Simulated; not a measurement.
# NdCo, PBE: a self-consistent calculation at fixed positions

Program: an electronic-structure code (development build), plane waves with its own PAW datasets. The cell is a known structure type with other elements put in, then strained and with its atoms displaced. It was generated, and needn't be a real material.

## Input

Lengths are in Å, energies in eV and positions fractional. Keys for the starting density, mixing and convergence are left out.

```yaml
crystal:
  lattice:
    - [0.003894, 2.848857, 2.860206]
    - [2.848242, 0.004077, 2.860023]
    - [2.846465, 2.846896, 0.005854]
  atoms:
    - { symbol: Nd, position: [0.910177, 0.033127, 0.056487] }
    - { symbol: Co, position: [0.504665, 0.552113, 0.523363] }
kpoints:
  mp_grid: { grid: [6, 6, 6], shift: [0.0, 0.0, 0.0] }
magnetization:
  spin_polarized: false
scf:
  occupations: { method: fermi_dirac }
  lower_state_search: "off"
hamiltonian:
  pseudopotentials: { kind: paw }
  xc: pbe
basis:
  ecutwfc: 420
```

## Result

- Free energy: -12455.4123 eV per cell, -6227.7062 eV per atom (its zero depends on the PAW datasets)
- Energy extrapolated to zero smearing: -12455.1700 eV per cell
- Valence electrons: 31
- k-points at the start of the run: 112
- Spin: not polarised

Electrons near each atom are the smooth valence density's integral over a sphere (radii in Å: Nd 1.40, Co 1.39). The spheres may overlap, only waves up to 11 Å⁻¹ are summed, and the values aren't ionic charges.

| Atom | Electrons |
|---|---|
| Nd 1 | 11.66 |
| Co 2 | 16.58 |

Long-wave Fourier components of the smooth valence density, as its integral over the cell times exp(-iG·r), in electrons:

| h k l | d, Å | Re | Im |
|---|---|---|---|
| 1 1 1 | 3.296 | -4.27 | 6.43 |
| 1 0 0 | 3.290 | -7.06 | 4.33 |
| 0 1 0 | 3.289 | -5.39 | 2.76 |
| 0 0 1 | 3.287 | -6.26 | -0.61 |
| 1 1 0 | 2.857 | 17.2 | -2.18 |
| 1 0 1 | 2.846 | 18.0 | -0.90 |
| 0 1 1 | 2.845 | 16.1 | -8.84 |
| 2 1 1 | 2.018 | 11.0 | -3.19 |
| 1 2 1 | 2.018 | 9.64 | -7.79 |
| 0 1 -1 | 2.014 | 12.6 | -1.26 |
| 1 0 -1 | 2.014 | 11.5 | 3.66 |
| 1 1 2 | 2.013 | 10.7 | -6.94 |
| 1 -1 0 | 2.011 | 11.5 | 5.05 |
| 2 2 1 | 1.724 | -3.56 | 7.00 |

This state isn't known to be the ground state.
